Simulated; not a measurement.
# Ba2I2F12, r2SCAN: a self-consistent calculation at fixed positions

Program: an electronic-structure code (development build), plane waves with its own PAW datasets. The cell is a known structure type with other elements put in, at an estimated volume, with no exact symmetry. It was generated, and needn't be a real material.

## Input

Lengths are in Å, energies in eV and positions fractional. Keys for the starting density, mixing and convergence are left out.

```yaml
crystal:
  lattice:
    - [4.0863268, 6.11856648, 0.01149474]
    - [4.03249802, -6.08227988, -0.01589935]
    - [0.00313511, -0.01314258, -5.73992149]
  atoms:
    - { symbol: Ba, position: [0.26005, 0.751487, 0.556824] }
    - { symbol: Ba, position: [0.753344, 0.256169, 0.445259] }
    - { symbol: I, position: [0.254984, 0.254827, 0.005612] }
    - { symbol: I, position: [0.746473, 0.7593, 0.00507] }
    - { symbol: F, position: [0.433937, 0.568577, 0.832863] }
    - { symbol: F, position: [0.065373, 0.918271, 0.834556] }
    - { symbol: F, position: [0.567546, 0.422775, 0.149022] }
    - { symbol: F, position: [0.931679, 0.066117, 0.149321] }
    - { symbol: F, position: [0.676932, 0.939192, 0.741528] }
    - { symbol: F, position: [0.835035, 0.568286, 0.73844] }
    - { symbol: F, position: [0.9347, 0.683052, 0.255314] }
    - { symbol: F, position: [0.573925, 0.825862, 0.247023] }
    - { symbol: F, position: [0.319634, 0.065627, 0.259255] }
    - { symbol: F, position: [0.163328, 0.423797, 0.248552] }
    - { symbol: F, position: [0.070331, 0.314039, 0.742896] }
    - { symbol: F, position: [0.436432, 0.168188, 0.744903] }
kpoints:
  mp_grid: { grid: [3, 3, 3], shift: [0.0, 0.5, 0.5] }
magnetization:
  spin_polarized: false
scf:
  occupations: { method: fermi_dirac }
  lower_state_search: "off"
hamiltonian:
  pseudopotentials: { kind: paw }
  xc: r2scan
basis:
  ecutwfc: 500
```

## Result

- Free energy: -36703.2914 eV per cell, -2293.9557 eV per atom (its zero depends on the PAW datasets)
- Energy extrapolated to zero smearing: -36703.1890 eV per cell
- Valence electrons: 138
- k-points at the start of the run: 14
- Spin: not polarised

Electrons near each atom are the smooth valence density's integral over a sphere (radii in Å: Ba 1.40, I 1.40, F 0.96). The spheres may overlap, only waves up to 11 Å⁻¹ are summed, and the values aren't ionic charges.

| Atom | Electrons |
|---|---|
| Ba 1 | 7.26 |
| Ba 2 | 7.27 |
| I 3 | 14.61 |
| I 4 | 14.61 |
| F 5 | 6.69 |
| F 6 | 6.66 |
| F 7 | 6.68 |
| F 8 | 6.68 |
| F 9 | 6.68 |
| F 10 | 6.66 |
| F 11 | 6.66 |
| F 12 | 6.70 |
| F 13 | 6.68 |
| F 14 | 6.68 |
| F 15 | 6.67 |
| F 16 | 6.66 |

Long-wave Fourier components of the smooth valence density, as its integral over the cell times exp(-iG·r), in electrons:

| h k l | d, Å | Re | Im |
|---|---|---|---|
| 1 0 0 | 6.787 | 0.09 | 0.38 |
| 0 1 0 | 6.731 | 1.46 | -0.20 |
| 1 -1 0 | 6.100 | 28.6 | 0.65 |
| 0 0 1 | 5.740 | 27.6 | 0.08 |
| 1 0 -1 | 4.386 | -1.34 | 0.89 |
| 1 0 1 | 4.379 | 0.01 | -0.37 |
| 0 1 1 | 4.375 | -0.63 | -0.29 |
| 0 1 -1 | 4.360 | 1.41 | -0.16 |
| 1 -1 -1 | 4.190 | 43.2 | 2.56 |
| 1 -1 1 | 4.171 | 42.9 | -0.16 |
| 1 1 0 | 4.059 | -27.3 | 1.39 |
| 2 -1 0 | 3.649 | -1.02 | -0.47 |
| 1 -2 0 | 3.623 | 0.35 | 0.07 |
| 2 0 0 | 3.393 | -11.7 | 0.07 |

This state isn't known to be the ground state.
